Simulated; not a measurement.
# RuIn2, PBE with spin-orbit coupling: a self-consistent calculation at fixed positions

Program: an electronic-structure code (development build), plane waves with its own PAW datasets. The cell is a known structure type with other elements put in, at an estimated volume. It was generated, and needn't be a real material.

## Input

Lengths are in Å, energies in eV and positions fractional. Keys for the starting density, mixing and convergence are left out.

```yaml
crystal:
  lattice:
    - [0.0, 3.193566, 3.193566]
    - [3.193566, 0.0, 3.193566]
    - [3.193566, 3.193566, 0.0]
  atoms:
    - { symbol: Ru, position: [0.0, 0.0, 0.0], spin: 2, spin_axis: [0.70711, 0.70711, 0.0] }
    - { symbol: In, position: [0.25, 0.25, 0.25] }
    - { symbol: In, position: [0.75, 0.75, 0.75] }
kpoints:
  mp_grid: { grid: [5, 5, 5], shift: [0.0, 0.0, 0.0] }
magnetization:
  noncollinear: true
  spin_orbit: true
scf:
  occupations: { method: fermi_dirac, width: 0.1385 }
hamiltonian:
  pseudopotentials: { kind: paw_fr }
  xc: pbe
basis:
  ecutwfc: 420
```

## Result

- Free energy: -17079.4455 eV per cell, -5693.1485 eV per atom (its zero depends on the PAW datasets)
- Energy extrapolated to zero smearing: -17079.3777 eV per cell
- Valence electrons: 42
- k-points at the start of the run: 27
- Spin: spinor wavefunctions, with every site's spin moment under 0.01 μB

Electrons near each atom are the smooth valence density's integral over a sphere (radii in Å: Ru 1.40, In 1.40). The spheres may overlap, only waves up to 11 Å⁻¹ are summed, and the values aren't ionic charges.

| Atom | Electrons |
|---|---|
| Ru 1 | 15.18 |
| In 2 | 11.55 |
| In 3 | 11.55 |

Long-wave Fourier components of the smooth valence density, as the integral over the cell of the density times exp(-iG·r), in electrons:

| h k l | d, Å | Re | Im |
|---|---|---|---|
| 0 0 1 | 3.688 | 11.4 | 0.00 |
| 0 1 0 | 3.688 | 11.4 | 0.00 |
| 1 0 0 | 3.688 | 11.4 | 0.00 |
| 1 1 1 | 3.688 | 11.4 | 0.00 |
| 0 1 1 | 3.194 | -5.62 | 0.00 |
| 1 0 1 | 3.194 | -5.62 | 0.00 |
| 1 1 0 | 3.194 | -5.62 | 0.00 |
| 0 1 -1 | 2.258 | 18.1 | 0.00 |
| 1 0 -1 | 2.258 | 18.1 | 0.00 |
| 1 1 2 | 2.258 | 18.1 | 0.00 |
| 1 2 1 | 2.258 | 18.1 | 0.00 |
| 1 -1 0 | 2.258 | 18.1 | 0.00 |
| 2 1 1 | 2.258 | 18.1 | 0.00 |
| 0 1 2 | 1.926 | 5.39 | 0.00 |

This state isn't known to be the ground state.
